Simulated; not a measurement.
# PtC2O2, r2SCAN: a self-consistent calculation at fixed positions

Program: an electronic-structure code (development build), plane waves with its own PAW datasets. The system is an isolated atom, molecule or cluster in a periodic box.

## Input

Lengths are in Å, energies in eV and positions fractional. Keys for the starting density, mixing and convergence are left out.

```yaml
crystal:
  lattice:
    - [10.506869, 0.0, 0.0]
    - [0.0, 10.345015, 0.0]
    - [0.0, 0.0, 12.163327]
  atoms:
    - { symbol: Pt, position: [0.411569695, 0.381259531, 0.505886655] }
    - { symbol: C, position: [0.552231835, 0.434849294, 0.389854838] }
    - { symbol: O, position: [0.624613609, 0.456964074, 0.324264528] }
    - { symbol: C, position: [0.388011481, 0.534451943, 0.614691768] }
    - { symbol: O, position: [0.375386391, 0.618740469, 0.675735472] }
kpoints:
  mp_grid: { grid: [1, 1, 1], shift: [0.0, 0.0, 0.0] }
magnetization:
  spin_polarized: false
scf:
  occupations: { method: fermi_dirac }
  lower_state_search: "off"
hamiltonian:
  pseudopotentials: { kind: paw }
  xc: r2scan
basis:
  ecutwfc: 500
```

## Result

- Free energy: -14171.5945 eV per cell, -2834.3189 eV per atom (its zero depends on the PAW datasets)
- Energy extrapolated to zero smearing: -14171.5944 eV per cell
- Valence electrons: 38
- k-points at the start of the run: 1
- Spin: not polarised

Electrons near each atom are the smooth valence density's integral over a sphere (radii in Å: Pt 1.40, C 1.06, O 0.95). The spheres may overlap, only waves up to 11 Å⁻¹ are summed, and the values aren't ionic charges.

| Atom | Electrons |
|---|---|
| Pt 1 | 16.88 |
| C 2 | 4.87 |
| O 3 | 6.03 |
| C 4 | 4.74 |
| O 5 | 5.98 |

Long-wave Fourier components of the smooth valence density, as its integral over the cell times exp(-iG·r), in electrons:

| h k l | d, Å | Re | Im |
|---|---|---|---|
| 0 0 1 | 12.163 | -28.5 | 0.76 |
| 1 0 0 | 10.507 | -29.3 | -10.3 |
| 0 1 0 | 10.345 | -29.7 | -9.92 |
| 1 0 1 | 7.951 | 32.3 | 9.42 |
| 1 0 -1 | 7.951 | 12.6 | 9.81 |
| 0 1 1 | 7.880 | 15.9 | 11.2 |
| 0 1 -1 | 7.880 | 27.7 | 10.2 |
| 1 1 0 | 7.372 | 21.8 | 15.3 |
| 1 -1 0 | 7.372 | 23.9 | -1.89 |
| 1 1 1 | 6.304 | -17.9 | -15.0 |
| 1 1 -1 | 6.304 | -9.81 | -16.3 |
| 1 -1 1 | 6.304 | -32.9 | 0.44 |
| 1 -1 -1 | 6.304 | -7.98 | 4.29 |
| 0 0 2 | 6.082 | 10.1 | -1.22 |

This state isn't known to be the ground state.
